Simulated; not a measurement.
# Tm2Se2, PBE: a self-consistent calculation at fixed positions

Program: an electronic-structure code (development build), plane waves with its own PAW datasets. The cell is disordered. It was generated, and needn't be a real material.

## Input

Lengths are in Å, energies in eV and positions fractional. Keys for the starting density, mixing and convergence are left out.

```yaml
crystal:
  lattice:
    - [4.577105, -1.02163, -0.037546]
    - [-0.55497, 4.662323, -0.65327]
    - [0.678677, 0.107777, 4.334198]
  atoms:
    - { symbol: Tm, position: [0.071053, 0.649874, 0.608376] }
    - { symbol: Tm, position: [0.69876, 0.032064, 0.557557] }
    - { symbol: Se, position: [0.051513, 0.292244, 0.049496] }
    - { symbol: Se, position: [0.33482, 0.987398, 0.113045] }
kpoints:
  mp_grid: { grid: [4, 4, 4], shift: [0.5, 0.5, 0.0] }
magnetization:
  spin_polarized: false
scf:
  occupations: { method: fermi_dirac }
  lower_state_search: "off"
hamiltonian:
  pseudopotentials: { kind: paw }
  xc: pbe
basis:
  ecutwfc: 420
```

## Result

- Free energy: -36761.8372 eV per cell, -9190.4593 eV per atom (its zero depends on the PAW datasets)
- Energy extrapolated to zero smearing: -36761.5517 eV per cell
- Valence electrons: 78
- k-points at the start of the run: 32
- Spin: not polarised

Electrons near each atom are the smooth valence density's integral over a sphere (radii in Å: Tm 1.40, Se 1.40). The spheres may overlap, only waves up to 11 Å⁻¹ are summed, and the values aren't ionic charges.

| Atom | Electrons |
|---|---|
| Tm 1 | 21.18 |
| Tm 2 | 21.18 |
| Se 3 | 15.33 |
| Se 4 | 15.35 |

Long-wave Fourier components of the smooth valence density, as the integral over the cell of the density times exp(-iG·r), in electrons:

| h k l | d, Å | Re | Im |
|---|---|---|---|
| 0 1 0 | 4.461 | 17.0 | -0.21 |
| 1 0 0 | 4.409 | 16.8 | -5.78 |
| 0 0 1 | 4.329 | -9.61 | 5.83 |
| 1 -1 0 | 3.789 | -31.0 | 9.22 |
| 1 0 1 | 3.258 | -9.34 | -12.0 |
| 0 1 -1 | 3.258 | 8.23 | -10.2 |
| 1 -1 1 | 3.116 | 11.6 | -11.2 |
| 0 1 1 | 2.974 | -11.3 | -22.7 |
| 1 0 -1 | 2.943 | 7.26 | -26.5 |
| 1 1 0 | 2.734 | -14.5 | 11.8 |
| 1 -1 -1 | 2.644 | 15.5 | 4.00 |
| 1 1 1 | 2.319 | -24.6 | -33.6 |
| 1 1 -1 | 2.304 | 16.0 | -37.3 |
| 1 -2 0 | 2.304 | -21.7 | 14.3 |

This state isn't known to be the ground state. Spin polarisation was switched off, and a magnetic state may lie much lower.
